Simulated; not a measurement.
# Tb3Al6Ge6, r2SCAN +U: a self-consistent calculation at fixed positions

Program: an electronic-structure code (development build), plane waves with its own PAW datasets. The cell is a slab in vacuum. It was generated, and needn't be a real material.

## Input

Lengths are in Å, energies in eV and positions fractional. Keys for the starting density, mixing and convergence are left out.

```yaml
crystal:
  lattice:
    - [4.350037, 0.0, 0.0]
    - [0.524544, -6.748331, 0.0]
    - [0.0, 0.0, 27.18400095]
  atoms:
    - { symbol: Tb, position: [0.752887, 0.012538, 0.36339803] }
    - { symbol: Tb, position: [0.290925, 0.030533, 0.50130405] }
    - { symbol: Tb, position: [0.860091, 0.062682, 0.63236182] }
    - { symbol: Al, position: [0.258568, 0.623139, 0.31881283] }
    - { symbol: Al, position: [0.802875, 0.656453, 0.45633831] }
    - { symbol: Al, position: [0.324833, 0.678389, 0.58578003] }
    - { symbol: Al, position: [0.246945, 0.401903, 0.41303802] }
    - { symbol: Al, position: [0.838381, 0.37707, 0.54506696] }
    - { symbol: Al, position: [0.318799, 0.405836, 0.6785123] }
    - { symbol: Ge, position: [0.276886, 0.215981, 0.31268392] }
    - { symbol: Ge, position: [0.811564, 0.27904, 0.45365717] }
    - { symbol: Ge, position: [0.360228, 0.30775, 0.59951964] }
    - { symbol: Ge, position: [0.296734, 0.752632, 0.41126822] }
    - { symbol: Ge, position: [0.856099, 0.798447, 0.54839855] }
    - { symbol: Ge, position: [0.397105, 0.787103, 0.68731608] }
kpoints:
  mp_grid: { grid: [4, 3, 1], shift: [0.0, 0.0, 0.0] }
magnetization:
  spin_polarized: false
scf:
  occupations: { method: fermi_dirac }
hamiltonian:
  pseudopotentials: { kind: paw }
  xc: r2scan
  hubbard: { projectors: atomic, sites: [{ species: Tb, l: f, u_eff: 4.28 }] }
efield:
  axis: 3
  dipole_correction: true
basis:
  ecutwfc: 500
```

## Result

- Free energy: -58911.3663 eV per cell, -3927.4244 eV per atom (its zero depends on the PAW datasets)
- Energy extrapolated to zero smearing: -58911.1900 eV per cell
- Valence electrons: 159
- k-points at the start of the run: 7
- Spin: not polarised

Electrons near each atom are the smooth valence density's integral over a sphere (radii in Å: Tb 1.40, Al 1.40, Ge 1.40). The spheres may overlap, only waves up to 11 Å⁻¹ are summed, and the values aren't ionic charges.

| Atom | Electrons |
|---|---|
| Tb 1 | 16.67 |
| Tb 2 | 16.70 |
| Tb 3 | 16.68 |
| Al 4 | 1.70 |
| Al 5 | 2.09 |
| Al 6 | 2.07 |
| Al 7 | 2.11 |
| Al 8 | 2.00 |
| Al 9 | 1.95 |
| Ge 10 | 12.75 |
| Ge 11 | 13.23 |
| Ge 12 | 13.32 |
| Ge 13 | 13.22 |
| Ge 14 | 13.22 |
| Ge 15 | 12.65 |

Eigenvalues of the Hubbard occupation matrices (for one spin):

- Tb 1 4f: 0.01 0.01 0.09 1.00 1.00 1.00 1.00
- Tb 2 4f: 0.01 0.02 0.07 1.00 1.00 1.00 1.00
- Tb 3 4f: 0.01 0.02 0.07 1.00 1.00 1.00 1.00

Long-wave Fourier components of the smooth valence density, as its integral over the cell times exp(-iG·r), in electrons:

| h k l | d, Å | Re | Im |
|---|---|---|---|
| 0 0 1 | 27.184 | -117 | 0.76 |
| 0 0 2 | 13.592 | 31.4 | -1.49 |
| 0 0 3 | 9.061 | 26.4 | 1.55 |
| 0 0 4 | 6.796 | -25.9 | -0.15 |
| 0 1 0 | 6.748 | 42.6 | -9.27 |
| 0 1 1 | 6.550 | -42.6 | 4.95 |
| 0 1 -1 | 6.550 | -20.1 | 8.30 |
| 0 1 2 | 6.044 | 9.64 | 0.81 |
| 0 1 -2 | 6.044 | 4.10 | -1.96 |
| 0 0 5 | 5.437 | -1.92 | -2.46 |
| 0 1 3 | 5.412 | 26.6 | -3.18 |
| 0 1 -3 | 5.412 | -4.79 | -5.86 |
| 0 1 4 | 4.789 | -24.5 | -0.33 |
| 0 1 -4 | 4.789 | 6.85 | 9.92 |

This state isn't known to be the ground state.
